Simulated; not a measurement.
# HoBaFe2O5, PBE: a self-consistent calculation at fixed positions

Program: an electronic-structure code (development build), plane waves with its own PAW datasets. The cell is strained, with displaced atoms. It was generated, and needn't be a real material.

## Input

Lengths are in Å, energies in eV and positions fractional. Keys for the starting density, mixing and convergence are left out.

```yaml
crystal:
  lattice:
    - [3.854856, 0.023139, -0.033368]
    - [0.023055, 3.910014, 0.01402]
    - [-0.064159, 0.027055, 7.515414]
  atoms:
    - { symbol: Ho, position: [0.012606, 0.01601, 0.498019] }
    - { symbol: Ba, position: [0.001805, 0.009392, 0.003872] }
    - { symbol: Fe, position: [0.506069, 0.495525, 0.255288] }
    - { symbol: Fe, position: [0.504358, 0.491251, 0.733137] }
    - { symbol: O, position: [0.512923, 0.49657, 0.993794] }
    - { symbol: O, position: [0.487387, 0.004535, 0.318307] }
    - { symbol: O, position: [0.508465, 0.003819, 0.682495] }
    - { symbol: O, position: [0.004889, 0.501472, 0.316178] }
    - { symbol: O, position: [0.999472, 0.496452, 0.688457] }
kpoints:
  mp_grid: { grid: [5, 5, 3], shift: [0.0, 0.5, 0.5] }
magnetization:
  spin_polarized: false
scf:
  occupations: { method: fermi_dirac }
  lower_state_search: "off"
hamiltonian:
  pseudopotentials: { kind: paw }
  xc: pbe
basis:
  ecutwfc: 420
```

## Result

- Free energy: -29069.5222 eV per cell, -3229.9469 eV per atom (its zero depends on the PAW datasets)
- Energy extrapolated to zero smearing: -29069.0751 eV per cell
- Valence electrons: 93
- k-points at the start of the run: 38
- Spin: not polarised

Electrons near each atom are the smooth valence density's integral over a sphere (radii in Å: Ho 1.40, Ba 1.40, Fe 1.40, O 0.95). The spheres may overlap, only waves up to 11 Å⁻¹ are summed, and the values aren't ionic charges.

| Atom | Electrons |
|---|---|
| Ho 1 | 19.05 |
| Ba 2 | 7.41 |
| Fe 3 | 16.15 |
| Fe 4 | 16.25 |
| O 5 | 5.65 |
| O 6 | 5.66 |
| O 7 | 5.66 |
| O 8 | 5.66 |
| O 9 | 5.67 |

Long-wave Fourier components of the smooth valence density, as its integral over the cell times exp(-iG·r), in electrons:

| h k l | d, Å | Re | Im |
|---|---|---|---|
| 0 0 1 | 7.514 | -16.6 | -0.21 |
| 0 1 0 | 3.910 | -9.92 | -3.41 |
| 1 0 0 | 3.854 | -9.89 | -0.32 |
| 0 0 2 | 3.757 | -13.2 | -1.04 |
| 0 1 1 | 3.479 | -13.4 | 0.90 |
| 0 1 -1 | 3.458 | -14.3 | 1.77 |
| 1 0 -1 | 3.454 | -12.8 | 1.95 |
| 1 0 1 | 3.406 | -14.0 | 1.20 |
| 1 1 0 | 2.761 | 24.4 | -2.38 |
| 1 -1 0 | 2.728 | 24.3 | -1.80 |
| 0 1 2 | 2.719 | 32.5 | 0.79 |
| 1 0 -2 | 2.714 | 31.5 | -2.78 |
| 0 1 -2 | 2.699 | 32.6 | -1.69 |
| 1 0 2 | 2.667 | 32.1 | 0.31 |

This state isn't known to be the ground state.
